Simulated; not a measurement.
# Cu2Bi4S8K2, a composed functional: a self-consistent calculation at fixed positions

Program: an electronic-structure code (development build), plane waves with its own PAW datasets. The cell is a slab in vacuum. It was generated, and needn't be a real material.

## Input

Lengths are in Å, energies in eV and positions fractional. Keys for the starting density, mixing and convergence are left out.

```yaml
crystal:
  lattice:
    - [11.879317, 0.0, 0.0]
    - [0.01329, -14.617725, 0.0]
    - [0.0, 0.0, 18.94352616]
  atoms:
    - { symbol: Cu, position: [0.682991, 0.523539, 0.44871119] }
    - { symbol: Cu, position: [0.14693, 0.025004, 0.50260932] }
    - { symbol: Bi, position: [0.994792, 0.821306, 0.54856317] }
    - { symbol: Bi, position: [0.575662, 0.321884, 0.52740148] }
    - { symbol: S, position: [0.353363, 0.370595, 0.50324514] }
    - { symbol: S, position: [0.486371, 0.860812, 0.45175894] }
    - { symbol: S, position: [0.334773, 0.625065, 0.49302378] }
    - { symbol: S, position: [0.498672, 0.131028, 0.45880748] }
    - { symbol: Bi, position: [0.543981, 0.703089, 0.5081745] }
    - { symbol: Bi, position: [0.295825, 0.195399, 0.4487021] }
    - { symbol: S, position: [0.774819, 0.776408, 0.52168118] }
    - { symbol: S, position: [0.799707, 0.280453, 0.54700505] }
    - { symbol: K, position: [0.727313, 0.002791, 0.47136321] }
    - { symbol: K, position: [0.124331, 0.491903, 0.48543793] }
    - { symbol: S, position: [0.961753, 0.001822, 0.51484784] }
    - { symbol: S, position: [0.606118, 0.490583, 0.5512979] }
kpoints:
  mp_grid: { grid: [2, 2, 1], shift: [0.0, 0.5, 0.0] }
magnetization:
  spin_polarized: false
scf:
  occupations: { method: fermi_dirac }
  lower_state_search: "off"
hamiltonian:
  pseudopotentials: { kind: paw }
  xc: { exchange: { b88: 0.48, rpw86: 0.52 }, correlation: lda }
efield:
  axis: 3
  dipole_correction: true
basis:
  ecutwfc: 420
```

## Result

- Free energy: -74158.9750 eV per cell, -4634.9359 eV per atom (its zero depends on the PAW datasets)
- Energy extrapolated to zero smearing: -74158.7062 eV per cell
- Valence electrons: 164
- k-points at the start of the run: 2
- Spin: not polarised

Electrons near each atom are the smooth valence density's integral over a sphere (radii in Å: Cu 1.40, Bi 1.40, S 1.32, K 1.40). The spheres may overlap, only waves up to 11 Å⁻¹ are summed, and the values aren't ionic charges.

| Atom | Electrons |
|---|---|
| Cu 1 | 18.17 |
| Cu 2 | 18.15 |
| Bi 3 | 12.61 |
| Bi 4 | 12.64 |
| S 5 | 5.11 |
| S 6 | 5.05 |
| S 7 | 5.05 |
| S 8 | 5.12 |
| Bi 9 | 12.60 |
| Bi 10 | 12.66 |
| S 11 | 5.09 |
| S 12 | 5.01 |
| K 13 | 7.80 |
| K 14 | 7.78 |
| S 15 | 5.19 |
| S 16 | 5.27 |

Long-wave Fourier components of the smooth valence density, as its integral over the cell times exp(-iG·r), in electrons:

| h k l | d, Å | Re | Im |
|---|---|---|---|
| 0 0 1 | 18.944 | -157 | -3.34 |
| 0 1 0 | 14.618 | 0.22 | -0.82 |
| 1 0 0 | 11.879 | -22.3 | 7.79 |
| 0 1 1 | 11.573 | -4.65 | 1.33 |
| 0 1 -1 | 11.573 | 3.44 | -0.28 |
| 1 0 1 | 10.064 | 17.8 | 1.15 |
| 1 0 -1 | 10.064 | 24.2 | -14.8 |
| 0 0 2 | 9.472 | 139 | 6.22 |
| 1 1 0 | 9.223 | 16.9 | -10.6 |
| 1 -1 0 | 9.215 | 46.8 | -31.9 |
| 1 1 1 | 8.292 | -23.4 | 21.5 |
| 1 1 -1 | 8.292 | -9.79 | -1.01 |
| 1 -1 1 | 8.287 | -43.9 | 29.7 |
| 1 -1 -1 | 8.287 | -46.4 | 29.9 |

This state isn't known to be the ground state.
